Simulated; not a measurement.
# Te6Rb2Zr2Ag2, a composed functional: a self-consistent calculation at fixed positions

Program: an electronic-structure code (development build), plane waves with its own PAW datasets. The cell is a known structure type with other elements put in, then strained and with its atoms displaced. It was generated, and needn't be a real material.

## Input

Lengths are in Å, energies in eV and positions fractional. Keys for the starting density, mixing and convergence are left out.

```yaml
crystal:
  lattice:
    - [8.97839, -0.003044, 2.8e-05]
    - [-0.001427, 4.209179, 0.001449]
    - [-3.972131, 0.004823, 10.091969]
  atoms:
    - { symbol: Te, position: [0.099553, 0.751648, 0.868342] }
    - { symbol: Te, position: [0.914292, 0.273287, 0.13415] }
    - { symbol: Rb, position: [0.745017, 0.252697, 0.714952] }
    - { symbol: Rb, position: [0.26365, 0.757775, 0.271358] }
    - { symbol: Te, position: [0.453099, 0.251947, 0.114521] }
    - { symbol: Te, position: [0.53618, 0.709218, 0.86728] }
    - { symbol: Zr, position: [0.703547, 0.776649, 0.170287] }
    - { symbol: Zr, position: [0.321568, 0.223494, 0.822599] }
    - { symbol: Te, position: [0.72495, 0.782595, 0.43718] }
    - { symbol: Te, position: [0.262342, 0.271288, 0.560387] }
    - { symbol: Ag, position: [0.07132, 0.757409, 0.590537] }
    - { symbol: Ag, position: [0.928431, 0.237548, 0.393831] }
kpoints:
  mp_grid: { grid: [2, 4, 2], shift: [0.5, 0.0, 0.0] }
magnetization:
  spin_polarized: false
scf:
  occupations: { method: fermi_dirac }
  lower_state_search: "off"
hamiltonian:
  pseudopotentials: { kind: paw }
  xc:
    exchange: { pbe: { weight: 1.0, kappa: 0.872, mu: 0.2655 } }
    correlation: pbesol
basis:
  ecutwfc: 420
```

## Result

- Free energy: -72519.2462 eV per cell, -6043.2705 eV per atom (its zero depends on the PAW datasets)
- Energy extrapolated to zero smearing: -72519.2346 eV per cell
- Valence electrons: 176
- k-points at the start of the run: 8
- Spin: not polarised

Electrons near each atom are the smooth valence density's integral over a sphere (radii in Å: Te 1.40, Rb 1.40, Zr 1.40, Ag 1.40). The spheres may overlap, only waves up to 11 Å⁻¹ are summed, and the values aren't ionic charges.

| Atom | Electrons |
|---|---|
| Te 1 | 14.15 |
| Te 2 | 14.20 |
| Rb 3 | 7.47 |
| Rb 4 | 7.47 |
| Te 5 | 14.25 |
| Te 6 | 14.32 |
| Zr 7 | 9.88 |
| Zr 8 | 10.00 |
| Te 9 | 14.19 |
| Te 10 | 14.26 |
| Ag 11 | 18.07 |
| Ag 12 | 18.08 |

Long-wave Fourier components of the smooth valence density, as its integral over the cell times exp(-iG·r), in electrons:

| h k l | d, Å | Re | Im |
|---|---|---|---|
| 0 0 1 | 10.092 | -8.45 | -0.48 |
| 1 0 0 | 8.355 | 16.3 | -1.54 |
| 1 0 -1 | 8.043 | -58.8 | 2.61 |
| 1 0 1 | 5.519 | -1.30 | -4.53 |
| 1 0 -2 | 5.254 | 15.1 | -0.26 |
| 0 0 2 | 5.046 | 4.59 | -0.07 |
| 2 0 -1 | 4.483 | -4.13 | 3.21 |
| 0 1 0 | 4.209 | 0.81 | -0.40 |
| 2 0 0 | 4.177 | 2.90 | 1.22 |
| 2 0 -2 | 4.022 | 0.01 | -6.43 |
| 0 1 1 | 3.886 | -21.4 | -3.73 |
| 0 1 -1 | 3.884 | 13.1 | 1.99 |
| 1 -1 0 | 3.760 | 7.72 | 2.43 |
| 1 1 0 | 3.759 | -3.56 | 1.88 |

This state isn't known to be the ground state.
